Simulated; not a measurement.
# Pb2Bi2Cl2Pt4, a composed functional: a self-consistent calculation at fixed positions

Program: an electronic-structure code (development build), plane waves with its own PAW datasets. The cell is a known structure type with other elements put in, at an estimated volume. It was generated, and needn't be a real material.

## Input

Lengths are in Å, energies in eV and positions fractional. Keys for the starting density, mixing and convergence are left out.

```yaml
crystal:
  lattice:
    - [-5.973233, 0.0, 0.0]
    - [0.0, -5.918033, 0.0]
    - [2.986616, 0.0, 6.594759]
  atoms:
    - { symbol: Pb, position: [0.385, 0.75, 0.77] }
    - { symbol: Pb, position: [0.615, 0.25, 0.23] }
    - { symbol: Bi, position: [0.09, 0.75, 0.18] }
    - { symbol: Bi, position: [0.91, 0.25, 0.82] }
    - { symbol: Cl, position: [0.75, 0.75, 0.5] }
    - { symbol: Cl, position: [0.25, 0.25, 0.5] }
    - { symbol: Pt, position: [0.75, 0.0, 0.0] }
    - { symbol: Pt, position: [0.25, 0.5, 0.0] }
    - { symbol: Pt, position: [0.25, 0.0, 0.0] }
    - { symbol: Pt, position: [0.75, 0.5, 0.0] }
kpoints:
  mp_grid: { grid: [4, 3, 3], shift: [0.5, 0.5, 0.0] }
magnetization:
  spin_polarized: false
scf:
  occupations: { method: fermi_dirac }
  lower_state_search: "off"
hamiltonian:
  pseudopotentials: { kind: paw }
  xc: { exchange: r2scan, correlation: pbesol }
basis:
  ecutwfc: 500
```

## Result

- Free energy: -101095.0005 eV per cell, -10109.5000 eV per atom (its zero depends on the PAW datasets)
- Energy extrapolated to zero smearing: -101094.9722 eV per cell
- Valence electrons: 144
- k-points at the start of the run: 12
- Spin: not polarised

Electrons near each atom are the smooth valence density's integral over a sphere (radii in Å: Pb 1.40, Bi 1.40, Cl 1.28, Pt 1.40). The spheres may overlap, only waves up to 11 Å⁻¹ are summed, and the values aren't ionic charges.

| Atom | Electrons |
|---|---|
| Pb 1 | 12.24 |
| Pb 2 | 12.24 |
| Bi 3 | 13.46 |
| Bi 4 | 13.46 |
| Cl 5 | 6.18 |
| Cl 6 | 6.18 |
| Pt 7 | 17.50 |
| Pt 8 | 17.50 |
| Pt 9 | 17.50 |
| Pt 10 | 17.50 |

Long-wave Fourier components of the smooth valence density, as its integral over the cell times exp(-iG·r), in electrons:

| h k l | d, Å | Re | Im |
|---|---|---|---|
| 0 0 1 | 6.595 | 65.6 | 0.00 |
| 1 0 0 | 5.441 | 3.42 | 0.00 |
| 1 0 -1 | 5.441 | 3.42 | 0.00 |
| 0 1 1 | 4.405 | -0.58 | 0.00 |
| 0 1 -1 | 4.405 | 0.58 | 0.00 |
| 1 1 0 | 4.005 | 13.6 | 0.00 |
| 1 1 -1 | 4.005 | -13.6 | 0.00 |
| 1 -1 0 | 4.005 | -13.6 | 0.00 |
| 1 -1 -1 | 4.005 | 13.6 | 0.00 |
| 1 0 1 | 3.541 | 7.49 | 0.00 |
| 1 0 -2 | 3.541 | 7.48 | 0.00 |
| 0 0 2 | 3.297 | 28.5 | 0.00 |
| 1 1 1 | 3.038 | 35.6 | 0.00 |
| 1 1 -2 | 3.038 | -35.6 | 0.00 |

This state isn't known to be the ground state.
